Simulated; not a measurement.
# C2CuRb, a composed functional: a self-consistent calculation at fixed positions

Program: an electronic-structure code (development build), plane waves with its own PAW datasets. The cell matches entry 1536174 of the Crystallography Open Database, at 1.018 times its volume per atom.

## Input

Lengths are in Å, energies in eV and positions fractional. Keys for the starting density, mixing and convergence are left out.

```yaml
crystal:
  lattice:
    - [4.487224, 0.0, 0.0]
    - [0.0, 4.487224, 0.0]
    - [0.0, 0.0, 4.946689]
  atoms:
    - { symbol: C, position: [0.0, 0.0, 0.378] }
    - { symbol: C, position: [0.0, 0.0, 0.622] }
    - { symbol: Cu, position: [0.0, 0.0, 0.0], spin: 1.0 }
    - { symbol: Rb, position: [0.5, 0.5, 0.5] }
kpoints:
  mp_grid: { grid: [2, 2, 2], shift: [0, 0, 0] }
magnetization:
  spin_polarized: true
scf:
  occupations: { method: gaussian, width: 0.0161 }
hamiltonian:
  pseudopotentials: { kind: paw }
  xc:
    exchange: pbe
    correlation: pbe
    exx: [{ coeff: 0.183, omega: 0.676 }, { coeff: 0.062 }]
basis:
  ecutwfc: 420
```

## Result

The hybrid ran on the mesh above. Its free energy and density were then corrected to a 4×4×4 mesh, by adding the change that a PBE run showed between the two meshes.

- Free energy: -10394.1141 eV per cell, -2598.5285 eV per atom (its zero depends on the PAW datasets)
- Valence electrons: 36
- k-points at the start of the run: 6
- Spin: collinear, with every site's spin moment under 0.01 μB

Electrons near each atom are the smooth valence density's integral over a sphere (radii in Å: C 1.06, Cu 1.40, Rb 1.40). The spheres may overlap, only waves up to 11 Å⁻¹ are summed, and the values aren't ionic charges.

| Atom | Electrons |
|---|---|
| C 1 | 4.40 |
| C 2 | 4.40 |
| Cu 3 | 18.93 |
| Rb 4 | 7.42 |

Long-wave Fourier components of the smooth valence density, as its integral over the cell times exp(-iG·r), in electrons:

| h k l | d, Å | Re | Im |
|---|---|---|---|
| 0 0 1 | 4.947 | 5.64 | 0.00 |
| 0 1 0 | 4.487 | 17.1 | 0.00 |
| 1 0 0 | 4.487 | 17.1 | 0.00 |
| 0 1 1 | 3.324 | 16.2 | 0.00 |
| 0 1 -1 | 3.324 | 16.2 | 0.00 |
| 1 0 1 | 3.324 | 16.2 | 0.00 |
| 1 0 -1 | 3.324 | 16.2 | 0.00 |
| 1 1 0 | 3.173 | 24.4 | 0.00 |
| 1 -1 0 | 3.173 | 24.4 | 0.00 |
| 1 1 1 | 2.671 | 7.30 | 0.00 |
| 1 1 -1 | 2.671 | 7.30 | 0.00 |
| 1 -1 1 | 2.671 | 7.30 | 0.00 |
| 1 -1 -1 | 2.671 | 7.30 | 0.00 |
| 0 0 2 | 2.473 | 16.4 | 0.00 |

This state isn't known to be the ground state.
